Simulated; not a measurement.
# Al4Sm2Li2, PBE: a self-consistent calculation at fixed positions

Program: an electronic-structure code (development build), plane waves with its own PAW datasets. The cell is a known structure type with other elements put in, at an estimated volume. It was generated, and needn't be a real material.

## Input

Lengths are in Å, energies in eV and positions fractional. Keys for the starting density, mixing and convergence are left out.

```yaml
crystal:
  lattice:
    - [3.97145363, 0.0, 0.0]
    - [1.98572682, -8.07156697, 0.0]
    - [0.0, 0.0, -4.04203752]
  atoms:
    - { symbol: Al, position: [0.459, 0.082, 0.75] }
    - { symbol: Al, position: [0.541, 0.918, 0.25] }
    - { symbol: Sm, position: [0.099, 0.802, 0.75] }
    - { symbol: Sm, position: [0.901, 0.198, 0.25] }
    - { symbol: Al, position: [0.754, 0.492, 0.75] }
    - { symbol: Al, position: [0.246, 0.508, 0.25] }
    - { symbol: Li, position: [0.316, 0.368, 0.75] }
    - { symbol: Li, position: [0.684, 0.632, 0.25] }
kpoints:
  mp_grid: { grid: [5, 3, 5], shift: [0.5, 0.0, 0.0] }
magnetization:
  spin_polarized: true
scf:
  occupations: { method: fermi_dirac }
hamiltonian:
  pseudopotentials: { kind: paw }
  xc: pbe
basis:
  ecutwfc: 420
```

## Result

- Free energy: -19046.7709 eV per cell, -2380.8464 eV per atom (its zero depends on the PAW datasets)
- Energy extrapolated to zero smearing: -19046.4952 eV per cell
- Valence electrons: 50
- k-points at the start of the run: 38 (the crystal's symmetry wasn't imposed)
- Spin: collinear
- Total spin moment of the cell: about 12.5 μB

Electrons near each atom are the smooth valence density's integral over a sphere (radii in Å: Al 1.40, Sm 1.40, Li 1.40). The spheres may overlap, only waves up to 11 Å⁻¹ are summed, and the values aren't ionic charges. The spin moments are the program's own, from other spheres that don't overlap.

| Atom | Electrons | Spin moment, μB |
|---|---|---|
| Al 1 | 2.46 | 0.03 |
| Al 2 | 2.46 | 0.03 |
| Sm 3 | 13.90 | 5.53 |
| Sm 4 | 13.90 | 5.53 |
| Al 5 | 2.32 | 0.02 |
| Al 6 | 2.32 | 0.02 |
| Li 7 | 3.69 | 0.01 |
| Li 8 | 3.69 | 0.01 |

Long-wave Fourier components of the smooth valence density, as its integral over the cell times exp(-iG·r), in electrons:

| h k l | d, Å | Re | Im |
|---|---|---|---|
| 0 1 0 | 8.072 | 4.93 | 0.00 |
| 0 2 0 | 4.036 | -14.2 | 0.00 |
| 1 1 0 | 3.857 | 13.4 | 0.00 |
| 1 0 0 | 3.857 | 13.4 | 0.00 |
| 0 1 1 | 3.614 | -15.1 | 0.00 |
| 0 1 -1 | 3.614 | 15.1 | 0.00 |
| 1 2 0 | 3.195 | -2.73 | 0.00 |
| 1 -1 0 | 3.195 | -2.73 | 0.00 |
| 0 2 1 | 2.856 | -13.2 | 0.00 |
| 0 2 -1 | 2.856 | 13.2 | 0.00 |
| 1 1 1 | 2.790 | -12.2 | 0.00 |
| 1 1 -1 | 2.790 | 12.2 | 0.00 |
| 1 0 1 | 2.790 | 12.2 | 0.00 |
| 1 0 -1 | 2.790 | -12.2 | 0.00 |

This state isn't known to be the ground state. An open f shell has many self-consistent states, and a run often ends in a higher one.
